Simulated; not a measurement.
# Cd2H5O8, PBE: a self-consistent calculation at fixed positions

Program: an electronic-structure code (development build), plane waves with its own PAW datasets. The cell is a crystal's, with a point defect. It was generated, and needn't be a real material.

## Input

Lengths are in Å, energies in eV and positions fractional. Keys for the starting density, mixing and convergence are left out.

```yaml
crystal:
  lattice:
    - [5.228211, -0.011062, -0.111887]
    - [-0.011062, 5.1814, 0.011458]
    - [-0.111887, 0.011458, 5.082542]
  atoms:
    - { symbol: Cd, position: [0.938896, 0.004753, 0.006651] }
    - { symbol: Cd, position: [0.502879, 0.512829, 0.487668] }
    - { symbol: H, position: [0.536537, 0.762009, 0.97957] }
    - { symbol: H, position: [0.755009, 0.993372, 0.471852] }
    - { symbol: H, position: [0.496208, 0.258515, 0.07059] }
    - { symbol: H, position: [0.015879, 0.469231, 0.761813] }
    - { symbol: H, position: [0.99894, 0.513259, 0.277582] }
    - { symbol: O, position: [0.251471, 0.231109, 0.235438] }
    - { symbol: O, position: [0.195714, 0.781446, 0.744229] }
    - { symbol: O, position: [0.797323, 0.722504, 0.248923] }
    - { symbol: O, position: [0.770559, 0.234402, 0.716585] }
    - { symbol: O, position: [0.718151, 0.753194, 0.719559] }
    - { symbol: O, position: [0.755738, 0.234134, 0.268614] }
    - { symbol: O, position: [0.216378, 0.250012, 0.69053] }
    - { symbol: O, position: [0.255599, 0.763712, 0.2291] }
kpoints:
  mp_grid: { grid: [4, 4, 4], shift: [0.0, 0.0, 0.0] }
magnetization:
  spin_polarized: false
scf:
  occupations: { method: methfessel_paxton, width: 0.0169 }
  lower_state_search: "off"
hamiltonian:
  pseudopotentials: { kind: paw }
  xc: pbe
basis:
  ecutwfc: 420
```

## Result

- Free energy: -21098.1344 eV per cell, -1406.5423 eV per atom (its zero depends on the PAW datasets)
- Energy extrapolated to zero smearing: -21098.1343 eV per cell
- Valence electrons: 93
- k-points at the start of the run: 36
- Spin: not polarised

Electrons near each atom are the smooth valence density's integral over a sphere (radii in Å: Cd 1.40, H 0.66, O 0.95). The spheres may overlap, only waves up to 11 Å⁻¹ are summed, and the values aren't ionic charges.

| Atom | Electrons |
|---|---|
| Cd 1 | 19.09 |
| Cd 2 | 18.89 |
| H 3 | 0.38 |
| H 4 | 0.39 |
| H 5 | 0.42 |
| H 6 | 0.39 |
| H 7 | 0.40 |
| O 8 | 5.34 |
| O 9 | 5.26 |
| O 10 | 5.48 |
| O 11 | 5.42 |
| O 12 | 5.46 |
| O 13 | 5.48 |
| O 14 | 5.28 |
| O 15 | 5.31 |

Long-wave Fourier components of the smooth valence density, as its integral over the cell times exp(-iG·r), in electrons:

| h k l | d, Å | Re | Im |
|---|---|---|---|
| 1 0 0 | 5.224 | 2.90 | 7.64 |
| 0 1 0 | 5.181 | 1.78 | 0.72 |
| 0 0 1 | 5.079 | -3.09 | -2.87 |
| 1 0 -1 | 3.723 | 27.6 | 1.68 |
| 1 -1 0 | 3.687 | 27.8 | 5.92 |
| 1 1 0 | 3.671 | 27.7 | 2.76 |
| 0 1 1 | 3.635 | 28.7 | 2.13 |
| 0 1 -1 | 3.619 | 29.4 | -0.51 |
| 1 0 1 | 3.565 | 26.7 | 4.78 |
| 1 -1 -1 | 3.032 | 0.87 | 4.27 |
| 1 1 -1 | 3.015 | -1.41 | 7.02 |
| 1 1 1 | 2.937 | 1.55 | 4.56 |
| 1 -1 1 | 2.937 | -4.65 | 2.43 |
| 2 0 0 | 2.612 | -7.14 | 6.06 |

This state isn't known to be the ground state.
